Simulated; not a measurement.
# Ni2B2, r2SCAN: a self-consistent calculation at fixed positions

Program: an electronic-structure code (development build), plane waves with its own PAW datasets. The cell is strained, with displaced atoms. It was generated, and needn't be a real material.

## Input

Lengths are in Å, energies in eV and positions fractional. Keys for the starting density, mixing and convergence are left out.

```yaml
crystal:
  lattice:
    - [2.971248, 0.00185, -0.007221]
    - [1.483285, -3.731299, -0.0109]
    - [0.007323, -0.005846, -3.010339]
  atoms:
    - { symbol: Ni, position: [0.152749, 0.693776, 0.785666], spin: 2.0 }
    - { symbol: Ni, position: [0.792999, 0.311741, 0.244872], spin: 2.0 }
    - { symbol: B, position: [0.482531, 0.135239, 0.741577] }
    - { symbol: B, position: [0.535385, 0.877767, 0.252477] }
kpoints:
  mp_grid: { grid: [6, 5, 6], shift: [0.5, 0.5, 0.0] }
magnetization:
  spin_polarized: true
scf:
  occupations: { method: fermi_dirac }
hamiltonian:
  pseudopotentials: { kind: paw }
  xc: r2scan
basis:
  ecutwfc: 500
```

## Result

- Free energy: -12004.2826 eV per cell, -3001.0707 eV per atom (its zero depends on the PAW datasets)
- Energy extrapolated to zero smearing: -12004.2645 eV per cell
- Valence electrons: 42
- k-points at the start of the run: 90
- Spin: collinear, with every site's spin moment under 0.01 μB

Electrons near each atom are the smooth valence density's integral over a sphere (radii in Å: Ni 1.38, B 1.15). The spheres may overlap, only waves up to 11 Å⁻¹ are summed, and the values aren't ionic charges.

| Atom | Electrons |
|---|---|
| Ni 1 | 18.25 |
| Ni 2 | 18.34 |
| B 3 | 3.25 |
| B 4 | 3.19 |

Long-wave Fourier components of the smooth valence density, as the integral over the cell of the density times exp(-iG·r), in electrons:

| h k l | d, Å | Re | Im |
|---|---|---|---|
| 0 1 0 | 3.732 | -8.32 | 0.08 |
| 0 0 1 | 3.010 | 3.40 | -0.34 |
| 1 0 0 | 2.762 | 8.56 | 2.04 |
| 1 1 0 | 2.759 | 15.9 | 2.98 |
| 0 1 1 | 2.348 | -21.7 | 2.59 |
| 0 1 -1 | 2.339 | 19.4 | 1.72 |
| 1 1 1 | 2.040 | -14.0 | -0.73 |
| 1 0 1 | 2.038 | 20.4 | 1.50 |
| 1 0 -1 | 2.032 | -17.3 | -4.71 |
| 1 1 -1 | 2.028 | 17.2 | 4.14 |
| 1 -1 0 | 1.909 | -20.2 | -3.75 |
| 1 2 0 | 1.906 | -18.5 | -2.51 |
| 0 2 0 | 1.866 | -14.5 | 0.49 |
| 1 2 1 | 1.615 | -8.61 | -0.30 |

This state isn't known to be the ground state.
